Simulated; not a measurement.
# WBr6Rb2, PBEsol with spin-orbit coupling: a self-consistent calculation at fixed positions

Program: an electronic-structure code (development build), plane waves with its own PAW datasets. The cell is a known structure type with other elements put in, then strained and with its atoms displaced. It was generated, and needn't be a real material.

## Input

Lengths are in Å, energies in eV and positions fractional. Keys for the starting density, mixing and convergence are left out.

```yaml
crystal:
  lattice:
    - [0.024327, 5.295954, 5.247372]
    - [5.379409, 0.02652, 5.245179]
    - [5.383575, 5.297927, 0.022354]
  atoms:
    - { symbol: W, position: [0.077922, 0.987242, 0.958653] }
    - { symbol: Br, position: [0.81084, 0.231061, 0.189745] }
    - { symbol: Br, position: [0.251642, 0.731599, 0.25632] }
    - { symbol: Br, position: [0.203071, 0.779447, 0.735461] }
    - { symbol: Br, position: [0.765784, 0.247685, 0.760073] }
    - { symbol: Br, position: [0.219957, 0.24856, 0.756398] }
    - { symbol: Br, position: [0.698068, 0.799343, 0.255344] }
    - { symbol: Rb, position: [0.321632, 0.216308, 0.175635] }
    - { symbol: Rb, position: [0.780076, 0.722712, 0.751628] }
kpoints:
  mp_grid: { grid: [3, 3, 3], shift: [0.5, 0.5, 0.0] }
magnetization:
  noncollinear: true
  spin_orbit: true
scf:
  occupations: { method: fermi_dirac, width: 0.0243 }
hamiltonian:
  pseudopotentials: { kind: paw_fr }
  xc: pbesol
basis:
  ecutwfc: 420
```

## Result

- Free energy: -33143.6784 eV per cell, -3682.6309 eV per atom (its zero depends on the PAW datasets)
- Energy extrapolated to zero smearing: -33143.6665 eV per cell
- Valence electrons: 74
- k-points at the start of the run: 14
- Spin: spinor wavefunctions, with every site's spin moment under 0.01 μB

Electrons near each atom are the smooth valence density's integral over a sphere (radii in Å: W 1.40, Br 1.40, Rb 1.40). The spheres may overlap, only waves up to 11 Å⁻¹ are summed, and the values aren't ionic charges.

| Atom | Electrons |
|---|---|
| W 1 | 12.55 |
| Br 2 | 6.12 |
| Br 3 | 6.08 |
| Br 4 | 6.15 |
| Br 5 | 6.07 |
| Br 6 | 6.41 |
| Br 7 | 6.04 |
| Rb 8 | 7.47 |
| Rb 9 | 7.44 |

Long-wave Fourier components of the smooth valence density, as its integral over the cell times exp(-iG·r), in electrons:

| h k l | d, Å | Re | Im |
|---|---|---|---|
| 1 1 1 | 6.143 | 11.4 | -1.73 |
| 0 0 1 | 6.108 | 16.3 | 3.89 |
| 1 0 0 | 6.105 | 12.0 | -4.88 |
| 0 1 0 | 6.102 | 14.8 | 0.64 |
| 0 1 1 | 5.369 | 9.61 | -5.54 |
| 1 0 1 | 5.284 | 7.43 | 4.08 |
| 1 1 0 | 5.235 | 7.37 | -4.57 |
| 1 1 2 | 3.776 | 10.9 | 2.14 |
| 1 -1 0 | 3.756 | 8.73 | -5.84 |
| 1 2 1 | 3.755 | 11.2 | 2.18 |
| 1 0 -1 | 3.741 | 8.42 | -11.7 |
| 2 1 1 | 3.728 | 9.28 | -8.68 |
| 0 1 -1 | 3.710 | 10.9 | -4.11 |
| 1 2 2 | 3.235 | 11.8 | 2.40 |

A later search on this cell and these settings reached a state 29 meV per atom lower, so the state above isn't the ground state.
